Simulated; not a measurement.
# VRh2Sn, r2SCAN0: a self-consistent calculation at fixed positions

Program: an electronic-structure code (development build), plane waves with its own PAW datasets. The cell is strained, with displaced atoms. It was generated, and needn't be a real material.

## Input

Lengths are in Å, energies in eV and positions fractional. Keys for the starting density, mixing and convergence are left out.

```yaml
crystal:
  lattice:
    - [-0.02143, 3.069736, 3.063207]
    - [3.062235, -0.004393, 3.046169]
    - [3.069507, 3.05997, -0.011665]
  atoms:
    - { symbol: V, position: [0.470934, 0.40625, 0.564387], spin: 2.0 }
    - { symbol: Rh, position: [0.215266, 0.254416, 0.26538], spin: 1.0 }
    - { symbol: Rh, position: [0.720585, 0.767671, 0.723667], spin: 1.0 }
    - { symbol: Sn, position: [0.98671, 0.986491, 0.003767] }
kpoints:
  mp_grid: { grid: [5, 5, 5], shift: [0, 0, 0] }
magnetization:
  spin_polarized: true
scf:
  occupations: { method: fermi_dirac }
hamiltonian:
  pseudopotentials: { kind: paw }
  xc: r2scan0
basis:
  ecutwfc: 500
```

## Result

- Free energy: -21782.9429 eV per cell, -5445.7357 eV per atom (its zero depends on the PAW datasets)
- Energy extrapolated to zero smearing: -21782.9381 eV per cell
- Valence electrons: 61
- k-points at the start of the run: 63
- Spin: collinear
- Total spin moment of the cell: about 3.0 μB

Electrons near each atom are the smooth valence density's integral over a sphere (radii in Å: V 1.40, Rh 1.40, Sn 1.40). The spheres may overlap, only waves up to 11 Å⁻¹ are summed, and the values aren't ionic charges. The spin moments are the program's own, from other spheres that don't overlap.

| Atom | Electrons | Spin moment, μB |
|---|---|---|
| V 1 | 12.50 | 1.68 |
| Rh 2 | 16.63 | 0.59 |
| Rh 3 | 16.69 | 0.46 |
| Sn 4 | 12.70 | 0.01 |

Long-wave Fourier components of the smooth valence density, as its integral over the cell times exp(-iG·r), in electrons:

| h k l | d, Å | Re | Im |
|---|---|---|---|
| 1 0 0 | 3.561 | 0.53 | -0.83 |
| 0 0 1 | 3.546 | -2.44 | 3.34 |
| 0 1 0 | 3.535 | 2.57 | -4.47 |
| 1 1 1 | 3.528 | 2.27 | -1.70 |
| 0 1 1 | 3.076 | -5.22 | 2.87 |
| 1 0 1 | 3.067 | -4.62 | -6.52 |
| 1 1 0 | 3.060 | -7.47 | 4.46 |
| 1 0 -1 | 2.180 | 25.7 | 6.59 |
| 1 -1 0 | 2.177 | 26.1 | 1.55 |
| 2 1 1 | 2.168 | 24.9 | 9.95 |
| 1 1 2 | 2.167 | 26.3 | 3.39 |
| 0 1 -1 | 2.164 | 23.8 | 4.31 |
| 1 2 1 | 2.160 | 24.0 | 7.81 |
| 1 -1 -1 | 1.861 | -1.71 | -0.16 |

This state isn't known to be the ground state.
